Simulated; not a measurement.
# Co2O8Ag4, PBEsol +U: a self-consistent calculation at fixed positions

Program: an electronic-structure code (development build), plane waves with its own PAW datasets. The cell is a known structure type with other elements put in, at an estimated volume. It was generated, and needn't be a real material.

## Input

Lengths are in Å, energies in eV and positions fractional. Keys for the starting density, mixing and convergence are left out.

```yaml
crystal:
  lattice:
    - [0.0, 4.5867065, 4.5867065]
    - [4.5867065, 0.0, 4.5867065]
    - [4.5867065, 4.5867065, 0.0]
  atoms:
    - { symbol: Co, position: [0.0, 0.0, 0.0], spin: 3.0 }
    - { symbol: Co, position: [0.25, 0.25, 0.25], spin: 3.0 }
    - { symbol: O, position: [0.375, 0.375, 0.375], spin: 0.0 }
    - { symbol: O, position: [0.375, 0.875, 0.875], spin: 0.0 }
    - { symbol: O, position: [0.375, 0.375, 0.875], spin: 0.0 }
    - { symbol: O, position: [0.875, 0.375, 0.875], spin: 0.0 }
    - { symbol: O, position: [0.875, 0.375, 0.375], spin: 0.0 }
    - { symbol: O, position: [0.875, 0.875, 0.875], spin: 0.0 }
    - { symbol: O, position: [0.375, 0.875, 0.375], spin: 0.0 }
    - { symbol: O, position: [0.875, 0.875, 0.375], spin: 0.0 }
    - { symbol: Ag, position: [0.125, 0.625, 0.625], spin: 0.0 }
    - { symbol: Ag, position: [0.625, 0.625, 0.125], spin: 0.0 }
    - { symbol: Ag, position: [0.625, 0.125, 0.625], spin: 0.0 }
    - { symbol: Ag, position: [0.625, 0.625, 0.625], spin: 0.0 }
kpoints:
  mp_grid: { grid: [4, 4, 4], shift: [0.0, 0.0, 0.0] }
magnetization:
  spin_polarized: true
scf:
  occupations: { method: fermi_dirac }
  lower_state_search: "off"
hamiltonian:
  pseudopotentials: { kind: paw }
  xc: pbesol
  hubbard:
    projectors: all-electron-ortho-atomic
    sites: [{ species: Co, l: d, u_eff: 3.79 }]
basis:
  ecutwfc: 420
```

## Result

- Free energy: -44739.1197 eV per cell, -3195.6514 eV per atom (its zero depends on the PAW datasets)
- Energy extrapolated to zero smearing: -44738.9526 eV per cell
- Valence electrons: 158
- k-points at the start of the run: 8
- Spin: collinear
- Total spin moment of the cell: about 0.6 μB

Electrons near each atom are the smooth valence density's integral over a sphere (radii in Å: Co 1.39, O 0.95, Ag 1.40). The spheres may overlap, only waves up to 11 Å⁻¹ are summed, and the values aren't ionic charges. The spin moments are the program's own, from other spheres that don't overlap.

| Atom | Electrons | Spin moment, μB |
|---|---|---|
| Co 1 | 16.48 | 2.33 |
| Co 2 | 16.48 | 2.33 |
| O 3 | 5.46 | -0.34 |
| O 4 | 5.46 | -0.34 |
| O 5 | 5.46 | -0.34 |
| O 6 | 5.46 | -0.34 |
| O 7 | 5.46 | -0.34 |
| O 8 | 5.46 | -0.34 |
| O 9 | 5.46 | -0.34 |
| O 10 | 5.46 | -0.34 |
| Ag 11 | 17.94 | -0.41 |
| Ag 12 | 17.94 | -0.41 |
| Ag 13 | 17.94 | -0.41 |
| Ag 14 | 17.94 | -0.41 |

Long-wave Fourier components of the smooth valence density, as its integral over the cell times exp(-iG·r), in electrons:

| h k l | d, Å | Re | Im |
|---|---|---|---|
| 0 0 1 | 5.296 | -8.06 | 8.06 |
| 0 1 0 | 5.296 | -8.06 | 8.06 |
| 1 0 0 | 5.296 | -8.06 | 8.06 |
| 1 1 1 | 5.296 | -8.06 | -8.06 |
| 1 2 1 | 3.243 | 25.6 | 0.00 |
| 2 1 1 | 3.243 | 25.6 | 0.00 |
| 0 1 -1 | 3.243 | 25.6 | 0.00 |
| 1 0 -1 | 3.243 | 25.6 | 0.00 |
| 1 1 2 | 3.243 | 25.6 | 0.00 |
| 1 -1 0 | 3.243 | 25.6 | 0.00 |
| 0 1 2 | 2.766 | 28.6 | 28.6 |
| 0 2 1 | 2.766 | 28.6 | 28.6 |
| 1 0 2 | 2.766 | 28.6 | 28.6 |
| 1 1 -1 | 2.766 | 28.6 | -28.6 |

This state isn't known to be the ground state.
